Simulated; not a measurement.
# Ag3Ca2As3, r2SCAN: a self-consistent calculation at fixed positions

Program: an electronic-structure code (development build), plane waves with its own PAW datasets. The cell is a crystal's, with a point defect. It was generated, and needn't be a real material.

## Input

Lengths are in Å, energies in eV and positions fractional. Keys for the starting density, mixing and convergence are left out.

```yaml
crystal:
  lattice:
    - [7.341424, -0.135705, 0.02989]
    - [-3.788236, 6.371905, -0.074943]
    - [0.017717, -0.041064, 4.406832]
  atoms:
    - { symbol: Ag, position: [0.240314, 0.997596, 0.999026] }
    - { symbol: Ag, position: [0.739901, 0.745569, 0.00715] }
    - { symbol: Ag, position: [0.994645, 0.254306, 0.980733] }
    - { symbol: Ca, position: [0.602193, 0.00432, 0.523513] }
    - { symbol: Ca, position: [0.41562, 0.414923, 0.502741] }
    - { symbol: As, position: [0.35183, 0.657597, 0.013217] }
    - { symbol: As, position: [0.652486, 0.314101, 0.001551] }
    - { symbol: As, position: [0.995218, 0.987784, 0.547506] }
kpoints:
  mp_grid: { grid: [3, 3, 4], shift: [0.0, 0.0, 0.5] }
magnetization:
  spin_polarized: false
scf:
  occupations: { method: gaussian, width: 0.2189 }
  lower_state_search: "off"
hamiltonian:
  pseudopotentials: { kind: paw }
  xc: r2scan
basis:
  ecutwfc: 500
```

## Result

- Free energy: -41052.4037 eV per cell, -5131.5505 eV per atom (its zero depends on the PAW datasets)
- Energy extrapolated to zero smearing: -41052.3523 eV per cell
- Valence electrons: 122
- k-points at the start of the run: 18
- Spin: not polarised

Electrons near each atom are the smooth valence density's integral over a sphere (radii in Å: Ag 1.40, Ca 1.40, As 1.40). The spheres may overlap, only waves up to 11 Å⁻¹ are summed, and the values aren't ionic charges.

| Atom | Electrons |
|---|---|
| Ag 1 | 17.99 |
| Ag 2 | 18.04 |
| Ag 3 | 17.99 |
| Ca 4 | 8.40 |
| Ca 5 | 8.40 |
| As 6 | 14.02 |
| As 7 | 13.99 |
| As 8 | 14.00 |

Long-wave Fourier components of the smooth valence density, as its integral over the cell times exp(-iG·r), in electrons:

| h k l | d, Å | Re | Im |
|---|---|---|---|
| 1 -1 0 | 6.445 | 20.1 | 6.00 |
| 0 1 0 | 6.300 | 18.0 | -4.32 |
| 1 0 0 | 6.241 | 0.83 | 1.97 |
| 0 0 1 | 4.406 | 44.8 | 4.97 |
| 1 -2 0 | 3.705 | 9.02 | -28.7 |
| 2 -1 0 | 3.669 | 12.9 | 14.7 |
| 1 -1 1 | 3.665 | -9.01 | 0.54 |
| 0 1 -1 | 3.643 | -11.5 | -2.89 |
| 1 -1 -1 | 3.610 | -6.51 | -4.00 |
| 1 0 -1 | 3.604 | 1.20 | -5.06 |
| 1 0 1 | 3.595 | -0.02 | 4.61 |
| 1 1 0 | 3.588 | 18.5 | -17.1 |
| 0 1 1 | 3.579 | -5.72 | 6.63 |
| 2 -2 0 | 3.223 | -7.65 | -5.71 |

This state isn't known to be the ground state.
